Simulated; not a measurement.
# Rb4Cl4O16Bi, a composed functional: a self-consistent calculation at fixed positions

Program: an electronic-structure code (development build), plane waves with its own PAW datasets. The cell is a crystal's, with a point defect. It was generated, and needn't be a real material.

## Input

Lengths are in Å, energies in eV and positions fractional. Keys for the starting density, mixing and convergence are left out.

```yaml
crystal:
  lattice:
    - [-4.013803, -0.078938, 3.984972]
    - [3.867707, -7.883398, 3.996751]
    - [3.920405, 7.778221, 3.733699]
  atoms:
    - { symbol: Rb, position: [0.001196, 0.231163, 0.744322] }
    - { symbol: Rb, position: [0.015647, 0.775816, 0.251675] }
    - { symbol: Rb, position: [0.503021, 0.23341, 0.253919] }
    - { symbol: Rb, position: [0.502216, 0.75409, 0.769424] }
    - { symbol: Cl, position: [0.959807, 0.008682, 0.014427] }
    - { symbol: Cl, position: [0.004733, 0.490714, 0.488017] }
    - { symbol: Cl, position: [0.52448, 0.003633, 0.515443] }
    - { symbol: Cl, position: [0.484967, 0.49352, 0.999903] }
    - { symbol: O, position: [0.995905, 0.040297, 0.191818] }
    - { symbol: O, position: [0.98685, 0.542298, 0.693842] }
    - { symbol: O, position: [0.514957, 0.055078, 0.68919] }
    - { symbol: O, position: [0.494212, 0.574653, 0.186265] }
    - { symbol: O, position: [0.281118, 0.077056, 0.46046] }
    - { symbol: O, position: [0.274137, 0.555771, 0.943567] }
    - { symbol: O, position: [0.749585, 0.082628, 0.915613] }
    - { symbol: O, position: [0.765742, 0.558871, 0.407461] }
    - { symbol: O, position: [0.289017, 0.039888, 0.925888] }
    - { symbol: O, position: [0.274828, 0.560475, 0.439179] }
    - { symbol: O, position: [0.759507, 0.07042, 0.456209] }
    - { symbol: O, position: [0.74731, 0.559606, 0.957844] }
    - { symbol: O, position: [0.002704, 0.293824, 0.416153] }
    - { symbol: O, position: [0.971661, 0.806002, 0.939086] }
    - { symbol: O, position: [0.503579, 0.318846, 0.952192] }
    - { symbol: O, position: [0.470731, 0.801486, 0.436319] }
    - { symbol: Bi, position: [0.486744, 0.852268, 0.11117] }
kpoints:
  mp_grid: { grid: [3, 2, 2], shift: [0.0, 0.0, 0.5] }
magnetization:
  spin_polarized: false
scf:
  occupations: { method: fermi_dirac, width: 0.0784 }
  lower_state_search: "off"
hamiltonian:
  pseudopotentials: { kind: paw }
  xc: { exchange: rpbe, correlation: pbe }
total_charge: -1
basis:
  ecutwfc: 420
```

## Result

- Free energy: -38902.4828 eV per cell, -1556.0993 eV per atom (its zero depends on the PAW datasets)
- Energy extrapolated to zero smearing: -38902.3447 eV per cell
- Valence electrons: 176
- k-points at the start of the run: 6
- Spin: not polarised

Electrons near each atom are the smooth valence density's integral over a sphere (radii in Å: Rb 1.40, Cl 1.28, O 0.95, Bi 1.40). The spheres may overlap, only waves up to 11 Å⁻¹ are summed, and the values aren't ionic charges.

| Atom | Electrons |
|---|---|
| Rb 1 | 7.46 |
| Rb 2 | 7.49 |
| Rb 3 | 7.46 |
| Rb 4 | 7.49 |
| Cl 5 | 6.97 |
| Cl 6 | 6.74 |
| Cl 7 | 7.69 |
| Cl 8 | 8.38 |
| O 9 | 5.66 |
| O 10 | 5.42 |
| O 11 | 5.71 |
| O 12 | 5.57 |
| O 13 | 5.58 |
| O 14 | 5.81 |
| O 15 | 5.48 |
| O 16 | 5.46 |
| O 17 | 5.35 |
| O 18 | 5.43 |
| O 19 | 5.57 |
| O 20 | 5.52 |
| O 21 | 5.47 |
| O 22 | 5.45 |
| O 23 | 5.64 |
| O 24 | 5.41 |
| Bi 25 | 12.64 |

Long-wave Fourier components of the smooth valence density, as its integral over the cell times exp(-iG·r), in electrons:

| h k l | d, Å | Re | Im |
|---|---|---|---|
| 0 1 0 | 9.067 | 11.1 | 9.57 |
| 0 0 1 | 8.905 | 11.3 | -9.75 |
| 0 1 -1 | 7.827 | -4.49 | 13.3 |
| 1 0 0 | 5.654 | -15.2 | 1.27 |
| 0 1 1 | 5.486 | 11.2 | 8.58 |
| 1 0 -1 | 4.822 | -8.95 | -3.35 |
| 1 1 0 | 4.819 | -3.26 | -8.08 |
| 1 -1 0 | 4.776 | -8.72 | 11.7 |
| 0 2 -1 | 4.748 | -9.43 | 6.38 |
| 1 0 1 | 4.726 | -12.2 | 6.78 |
| 0 1 -2 | 4.678 | -9.54 | 9.87 |
| 1 1 -1 | 4.646 | 24.6 | 20.9 |
| 0 2 0 | 4.534 | 21.6 | -19.2 |
| 1 -1 1 | 4.523 | 21.4 | -19.8 |

This state isn't known to be the ground state.
